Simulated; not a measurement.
# CrN2H, PBE: a self-consistent calculation at fixed positions

Program: an electronic-structure code (development build), plane waves with its own PAW datasets. The cell is a known structure type with other elements put in, at an estimated volume. It was generated, and needn't be a real material.

## Input

Lengths are in Å, energies in eV and positions fractional. Keys for the starting density, mixing and convergence are left out.

```yaml
crystal:
  lattice:
    - [2.9029548, 0.0, 0.0]
    - [-1.4514774, 2.51403699, 0.0]
    - [-1.4514774, 0.83801266, 4.52768443]
  atoms:
    - { symbol: Cr, position: [0.0, 0.0, 0.0], spin: 3, spin_axis: [1.0, 0.0, 0.0] }
    - { symbol: "N", position: [0.4051, 0.5949, 0.2153] }
    - { symbol: "N", position: [0.5949, 0.4051, 0.7847] }
    - { symbol: H, position: [0.5, 0.5, 0.5] }
kpoints:
  mp_grid: { grid: [7, 7, 4], shift: [0.5, 0.5, 0.0] }
magnetization:
  noncollinear: true
  spin_orbit: false
  spin_spiral: { q: [0.0, 0.0, 0.0] }
scf:
  occupations: { method: fermi_dirac }
hamiltonian:
  pseudopotentials: { kind: paw }
  xc: pbe
basis:
  ecutwfc: 420
```

## Result

- Free energy: -4161.4166 eV per cell, -1040.3542 eV per atom (its zero depends on the PAW datasets)
- Energy extrapolated to zero smearing: -4161.3844 eV per cell
- Valence electrons: 25
- k-points at the start of the run: 60
- Spin: spinor wavefunctions

Electrons near each atom are the smooth valence density's integral over a sphere (radii in Å: Cr 1.40, N 1.02, H 0.66). The spheres may overlap, only waves up to 11 Å⁻¹ are summed, and the values aren't ionic charges. The spin moments are the program's own, under a smooth weight round each atom that overlaps its neighbours', so an atom can show some of a neighbour's spin and they needn't add up to the total. Each is in the spiral's frame at its atom.

| Atom | Electrons | Spin moment (x, y, z), μB |
|---|---|---|
| Cr 1 | 14.76 | 1.25, 0.00, 0.00 |
| N 2 | 4.98 | 0.01, 0.00, 0.00 |
| N 3 | 4.98 | 0.01, 0.00, 0.00 |
| H 4 | 0.75 | -0.12, 0.00, 0.00 |

Long-wave Fourier components of the smooth valence density, as its integral over the cell times exp(-iG·r), in electrons:

| h k l | d, Å | Re | Im |
|---|---|---|---|
| 0 0 1 | 4.528 | 12.4 | 0.00 |
| 0 1 0 | 2.472 | 2.94 | 0.00 |
| 1 0 0 | 2.472 | 2.94 | 0.00 |
| 1 -1 -1 | 2.472 | 2.93 | 0.00 |
| 0 1 1 | 2.358 | 10.1 | 0.00 |
| 1 0 -1 | 2.358 | 10.1 | 0.00 |
| 1 -1 0 | 2.358 | 10.1 | 0.00 |
| 0 0 2 | 2.264 | 3.26 | 0.00 |
| 0 1 -1 | 2.021 | 3.91 | 0.00 |
| 1 0 1 | 2.021 | 3.91 | 0.00 |
| 1 -1 -2 | 2.021 | 3.91 | 0.00 |
| 1 0 -2 | 1.845 | 9.17 | 0.00 |
| 1 -1 1 | 1.845 | 9.16 | 0.00 |
| 0 1 2 | 1.845 | 9.17 | 0.00 |

This state isn't known to be the ground state.
